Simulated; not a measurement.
# Tl4Zr2S6, r2SCAN: a self-consistent calculation at fixed positions

Program: an electronic-structure code (development build), plane waves with its own PAW datasets. The cell is a slab in vacuum. It was generated, and needn't be a real material.

## Input

Lengths are in Å, energies in eV and positions fractional. Keys for the starting density, mixing and convergence are left out.

```yaml
crystal:
  lattice:
    - [10.240542, 0.0, 0.0]
    - [-0.088231, -3.629223, 0.0]
    - [0.0, 0.0, 21.392442]
  atoms:
    - { symbol: Tl, position: [0.592298, 0.201177, 0.575916] }
    - { symbol: Tl, position: [0.293492, 0.673484, 0.53419994] }
    - { symbol: Tl, position: [0.969791, 0.220776, 0.45737114] }
    - { symbol: Tl, position: [0.927414, 0.746475, 0.64434064] }
    - { symbol: Zr, position: [0.322626, 0.183075, 0.34844274] }
    - { symbol: Zr, position: [0.646602, 0.693767, 0.39829346] }
    - { symbol: S, position: [0.146145, 0.250404, 0.59899721] }
    - { symbol: S, position: [0.779498, 0.757644, 0.5016994] }
    - { symbol: S, position: [0.766515, 0.243805, 0.33825394] }
    - { symbol: S, position: [0.195278, 0.75797, 0.38000048] }
    - { symbol: S, position: [0.487293, 0.208172, 0.43891342] }
    - { symbol: S, position: [0.425079, 0.761436, 0.66174606] }
kpoints:
  mp_grid: { grid: [2, 5, 1], shift: [0.0, 0.0, 0.0] }
magnetization:
  spin_polarized: false
scf:
  occupations: { method: fermi_dirac }
hamiltonian:
  pseudopotentials: { kind: paw }
  xc: r2scan
basis:
  ecutwfc: 500
```

## Result

- Free energy: -59663.9670 eV per cell, -4971.9972 eV per atom (its zero depends on the PAW datasets)
- Energy extrapolated to zero smearing: -59663.8204 eV per cell
- Valence electrons: 112
- k-points at the start of the run: 6
- Spin: not polarised

Electrons near each atom are the smooth valence density's integral over a sphere (radii in Å: Tl 1.40, Zr 1.40, S 1.32). The spheres may overlap, only waves up to 11 Å⁻¹ are summed, and the values aren't ionic charges.

| Atom | Electrons |
|---|---|
| Tl 1 | 11.16 |
| Tl 2 | 11.26 |
| Tl 3 | 11.21 |
| Tl 4 | 11.13 |
| Zr 5 | 10.23 |
| Zr 6 | 9.92 |
| S 7 | 5.19 |
| S 8 | 5.30 |
| S 9 | 5.33 |
| S 10 | 5.63 |
| S 11 | 5.43 |
| S 12 | 4.92 |

Long-wave Fourier components of the smooth valence density, as the integral over the cell of the density times exp(-iG·r), in electrons:

| h k l | d, Å | Re | Im |
|---|---|---|---|
| 0 0 1 | 21.392 | -87.1 | -3.97 |
| 0 0 2 | 10.696 | 32.2 | 4.58 |
| 1 0 0 | 10.238 | -5.94 | -0.14 |
| 1 0 1 | 9.235 | 3.45 | 5.33 |
| 1 0 -1 | 9.235 | 5.41 | -6.22 |
| 1 0 2 | 7.396 | -1.56 | -4.15 |
| 1 0 -2 | 7.396 | -0.78 | 7.08 |
| 0 0 3 | 7.131 | 13.0 | -1.66 |
| 1 0 3 | 5.851 | 2.95 | -3.29 |
| 1 0 -3 | 5.851 | -6.64 | 0.44 |
| 0 0 4 | 5.348 | -24.9 | -2.09 |
| 2 0 0 | 5.119 | -3.24 | 5.88 |
| 2 0 1 | 4.978 | -1.19 | 12.4 |
| 2 0 -1 | 4.978 | 4.58 | -15.8 |

This state isn't known to be the ground state.
